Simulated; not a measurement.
# ZnKSeSO8, PBE: a self-consistent calculation at fixed positions

Program: an electronic-structure code (development build), plane waves with its own PAW datasets. The cell is a crystal's, with a point defect. It was generated, and needn't be a real material.

## Input

Lengths are in Å, energies in eV and positions fractional. Keys for the starting density, mixing and convergence are left out.

```yaml
crystal:
  lattice:
    - [4.224325, 2.62595, 0.012979]
    - [4.239856, -2.650521, 0.01446]
    - [0.672179, 0.000227, -8.073539]
  atoms:
    - { symbol: Zn, position: [0.02003, 0.996887, 0.99898] }
    - { symbol: K, position: [0.989934, 0.998632, 0.503273] }
    - { symbol: Se, position: [0.36867, 0.365979, 0.804876] }
    - { symbol: S, position: [0.632714, 0.632822, 0.208983] }
    - { symbol: O, position: [0.232253, 0.216111, 0.935805] }
    - { symbol: O, position: [0.746503, 0.77775, 0.069195] }
    - { symbol: O, position: [0.303416, 0.312028, 0.630559] }
    - { symbol: O, position: [0.700944, 0.669259, 0.372336] }
    - { symbol: O, position: [0.694763, 0.238738, 0.816371] }
    - { symbol: O, position: [0.744518, 0.320642, 0.18109] }
    - { symbol: O, position: [0.282849, 0.754476, 0.17911] }
    - { symbol: O, position: [0.240057, 0.710657, 0.806513] }
kpoints:
  mp_grid: { grid: [4, 4, 3], shift: [0.0, 0.0, 0.0] }
magnetization:
  spin_polarized: false
scf:
  occupations: { method: fermi_dirac }
  lower_state_search: "off"
hamiltonian:
  pseudopotentials: { kind: paw }
  xc: pbe
basis:
  ecutwfc: 420
```

## Result

- Free energy: -15758.6013 eV per cell, -1313.2168 eV per atom (its zero depends on the PAW datasets)
- Energy extrapolated to zero smearing: -15758.4786 eV per cell
- Valence electrons: 91
- k-points at the start of the run: 26
- Spin: not polarised

Electrons near each atom are the smooth valence density's integral over a sphere (radii in Å: Zn 1.40, K 1.40, Se 1.40, S 1.32, O 0.95). The spheres may overlap, only waves up to 11 Å⁻¹ are summed, and the values aren't ionic charges.

| Atom | Electrons |
|---|---|
| Zn 1 | 11.67 |
| K 2 | 7.80 |
| Se 3 | 20.59 |
| S 4 | 9.92 |
| O 5 | 6.01 |
| O 6 | 5.85 |
| O 7 | 5.92 |
| O 8 | 5.95 |
| O 9 | 6.12 |
| O 10 | 5.98 |
| O 11 | 5.77 |
| O 12 | 5.94 |

Long-wave Fourier components of the smooth valence density, as its integral over the cell times exp(-iG·r), in electrons:

| h k l | d, Å | Re | Im |
|---|---|---|---|
| 0 0 1 | 8.076 | 21.3 | 9.39 |
| 0 1 0 | 4.486 | -0.16 | -6.47 |
| 1 0 0 | 4.462 | -0.42 | -7.61 |
| 1 1 0 | 4.219 | 16.4 | 7.58 |
| 0 0 2 | 4.038 | -4.21 | 5.05 |
| 0 1 1 | 3.993 | 25.8 | -6.16 |
| 1 0 1 | 3.978 | 23.8 | -9.40 |
| 1 1 1 | 3.868 | -18.3 | 0.72 |
| 0 1 -1 | 3.853 | -18.1 | 1.55 |
| 1 0 -1 | 3.837 | -20.7 | 1.56 |
| 1 1 -1 | 3.623 | 30.1 | 1.76 |
| 0 1 2 | 3.066 | 28.7 | 1.00 |
| 1 0 2 | 3.059 | 26.0 | 0.63 |
| 1 1 2 | 3.041 | -7.00 | -8.52 |

This state isn't known to be the ground state.
